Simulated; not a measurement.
# TaTe, r2SCAN: a self-consistent calculation at fixed positions

Program: an electronic-structure code (development build), plane waves with its own PAW datasets. The cell is a known structure type with other elements put in, then strained and with its atoms displaced. It was generated, and needn't be a real material.

## Input

Lengths are in Å, energies in eV and positions fractional. Keys for the starting density, mixing and convergence are left out.

```yaml
crystal:
  lattice:
    - [-0.071639, 3.115886, 3.135936]
    - [2.987882, -0.047819, 3.112117]
    - [2.866427, 2.970611, 0.073636]
  atoms:
    - { symbol: Ta, position: [0.920382, 0.035961, 0.050277] }
    - { symbol: Te, position: [0.203552, 0.27138, 0.256536] }
kpoints:
  mp_grid: { grid: [5, 5, 5], shift: [0.5, 0.5, 0.0] }
magnetization:
  spin_polarized: false
scf:
  occupations: { method: gaussian, width: 0.01 }
  lower_state_search: "off"
hamiltonian:
  pseudopotentials: { kind: paw }
  xc: r2scan
basis:
  ecutwfc: 500
```

## Result

- Free energy: -16937.0263 eV per cell, -8468.5131 eV per atom (its zero depends on the PAW datasets)
- Energy extrapolated to zero smearing: -16937.0261 eV per cell
- Valence electrons: 29
- k-points at the start of the run: 63
- Spin: not polarised

Electrons near each atom are the smooth valence density's integral over a sphere (radii in Å: Ta 1.40, Te 1.40). The spheres may overlap, only waves up to 11 Å⁻¹ are summed, and the values aren't ionic charges.

| Atom | Electrons |
|---|---|
| Ta 1 | 11.27 |
| Te 2 | 14.51 |

Long-wave Fourier components of the smooth valence density, as its integral over the cell times exp(-iG·r), in electrons:

| h k l | d, Å | Re | Im |
|---|---|---|---|
| 1 0 0 | 3.599 | 10.0 | -6.58 |
| 0 1 0 | 3.565 | 6.19 | -12.4 |
| 1 1 1 | 3.485 | 6.39 | 10.2 |
| 0 0 1 | 3.376 | 6.68 | -12.6 |
| 1 1 0 | 3.086 | -3.00 | 0.31 |
| 1 0 1 | 3.061 | -2.67 | -1.14 |
| 0 1 1 | 2.958 | -3.61 | -1.72 |
| 2 1 1 | 2.209 | 9.92 | 4.52 |
| 1 -1 0 | 2.199 | 9.31 | 5.59 |
| 1 2 1 | 2.155 | 10.5 | -1.19 |
| 0 1 -1 | 2.139 | 10.6 | -0.25 |
| 1 0 -1 | 2.116 | 8.80 | 4.99 |
| 1 1 2 | 2.062 | 9.75 | -0.85 |
| 2 0 1 | 1.889 | -0.43 | 6.54 |

This state isn't known to be the ground state.
